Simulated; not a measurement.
# YF, r2SCAN: a self-consistent calculation at fixed positions

Program: an electronic-structure code (development build), plane waves with its own PAW datasets. The cell is a known structure type with other elements put in, then strained and with its atoms displaced. It was generated, and needn't be a real material.

## Input

Lengths are in Å, energies in eV and positions fractional. Keys for the starting density, mixing and convergence are left out.

```yaml
crystal:
  lattice:
    - [-2.361175, 2.54263, 0.012166]
    - [2.460113, 0.106727, 3.090711]
    - [2.54664, 2.717462, 0.022739]
  atoms:
    - { symbol: "Y", position: [0.993956, 0.973711, 0.023127] }
    - { symbol: F, position: [0.507067, 0.000831, 0.513609] }
kpoints:
  mp_grid: { grid: [6, 6, 6], shift: [0.0, 0.5, 0.5] }
magnetization:
  spin_polarized: false
scf:
  occupations: { method: gaussian, width: 0.1328 }
  lower_state_search: "off"
hamiltonian:
  pseudopotentials: { kind: paw }
  xc: r2scan
basis:
  ecutwfc: 500
```

## Result

- Free energy: -4670.8639 eV per cell, -2335.4320 eV per atom (its zero depends on the PAW datasets)
- Energy extrapolated to zero smearing: -4670.8565 eV per cell
- Valence electrons: 18
- k-points at the start of the run: 108
- Spin: not polarised

Electrons near each atom are the smooth valence density's integral over a sphere (radii in Å: Y 1.40, F 0.96). The spheres may overlap, only waves up to 11 Å⁻¹ are summed, and the values aren't ionic charges.

| Atom | Electrons |
|---|---|
| Y 1 | 8.78 |
| F 2 | 6.72 |

Long-wave Fourier components of the smooth valence density, as its integral over the cell times exp(-iG·r), in electrons:

| h k l | d, Å | Re | Im |
|---|---|---|---|
| 0 1 1 | 3.199 | 0.03 | 0.62 |
| 0 0 1 | 3.167 | -0.09 | -0.32 |
| 0 1 0 | 3.085 | 10.7 | 0.84 |
| 1 0 0 | 3.026 | -0.26 | 0.44 |
| 1 -1 0 | 3.011 | -0.32 | -0.44 |
| 1 0 1 | 2.625 | 9.37 | -1.12 |
| 1 -1 -1 | 2.449 | 8.82 | 0.30 |
| 1 1 1 | 2.012 | 6.97 | -0.38 |
| 1 -1 1 | 1.987 | 6.74 | -1.27 |
| 1 -2 -1 | 1.921 | 6.44 | -0.19 |
| 1 0 -1 | 1.915 | 6.39 | 0.64 |
| 0 1 2 | 1.857 | 6.07 | -0.95 |
| 0 2 1 | 1.808 | -1.31 | 0.75 |
| 0 1 -1 | 1.791 | -1.38 | 0.39 |

This state isn't known to be the ground state.
